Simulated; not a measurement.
# Al2ZnMo4, PBEsol: a self-consistent calculation at fixed positions

Program: an electronic-structure code (development build), plane waves with its own PAW datasets. The cell is a slab in vacuum. It was generated, and needn't be a real material.

## Input

Lengths are in Å, energies in eV and positions fractional. Keys for the starting density, mixing and convergence are left out.

```yaml
crystal:
  lattice:
    - [6.121357, 0.0, 0.0]
    - [-2.06512, 4.472815, 0.0]
    - [0.0, 0.0, 15.980382]
  atoms:
    - { symbol: Al, position: [0.365318, 0.685081, 0.262315] }
    - { symbol: Zn, position: [0.168411, 0.083302, 0.123879] }
    - { symbol: Al, position: [0.764292, 0.389193, 0.193715] }
    - { symbol: Mo, position: [0.072778, 0.290642, 0.228101] }
    - { symbol: Mo, position: [0.472637, 0.968528, 0.157288] }
    - { symbol: Mo, position: [0.862154, 0.662742, 0.086809] }
    - { symbol: Mo, position: [0.273378, 0.385344, 0.018061] }
kpoints:
  mp_grid: { grid: [3, 4, 1], shift: [0.0, 0.0, 0.0] }
magnetization:
  spin_polarized: false
scf:
  occupations: { method: fermi_dirac, width: 0.0727 }
  lower_state_search: "off"
hamiltonian:
  pseudopotentials: { kind: paw }
  xc: pbesol
basis:
  ecutwfc: 420
```

## Result

- Free energy: -23893.7236 eV per cell, -3413.3891 eV per atom (its zero depends on the PAW datasets)
- Energy extrapolated to zero smearing: -23893.6204 eV per cell
- Valence electrons: 74
- k-points at the start of the run: 7
- Spin: not polarised

Electrons near each atom are the smooth valence density's integral over a sphere (radii in Å: Al 1.40, Zn 1.40, Mo 1.40). The spheres may overlap, only waves up to 11 Å⁻¹ are summed, and the values aren't ionic charges.

| Atom | Electrons |
|---|---|
| Al 1 | 3.03 |
| Zn 2 | 12.78 |
| Al 3 | 3.37 |
| Mo 4 | 13.00 |
| Mo 5 | 12.92 |
| Mo 6 | 12.61 |
| Mo 7 | 12.33 |

Long-wave Fourier components of the smooth valence density, as its integral over the cell times exp(-iG·r), in electrons:

| h k l | d, Å | Re | Im |
|---|---|---|---|
| 0 0 1 | 15.980 | 43.9 | -47.5 |
| 0 0 2 | 7.990 | -3.14 | -42.1 |
| 1 0 0 | 5.558 | 8.88 | -18.4 |
| 0 0 3 | 5.327 | -14.6 | -11.8 |
| 1 0 1 | 5.249 | -5.85 | -18.0 |
| 1 0 -1 | 5.249 | 13.3 | -4.27 |
| 1 0 2 | 4.562 | -8.28 | -5.21 |
| 1 0 -2 | 4.562 | 3.54 | 2.66 |
| 1 -1 0 | 4.535 | 9.50 | 2.43 |
| 0 1 0 | 4.473 | 1.32 | -10.7 |
| 1 -1 1 | 4.362 | 13.5 | -4.61 |
| 1 -1 -1 | 4.362 | 8.07 | -3.99 |
| 0 1 1 | 4.307 | -8.63 | -9.85 |
| 0 1 -1 | 4.307 | 6.46 | 3.11 |

This state isn't known to be the ground state.
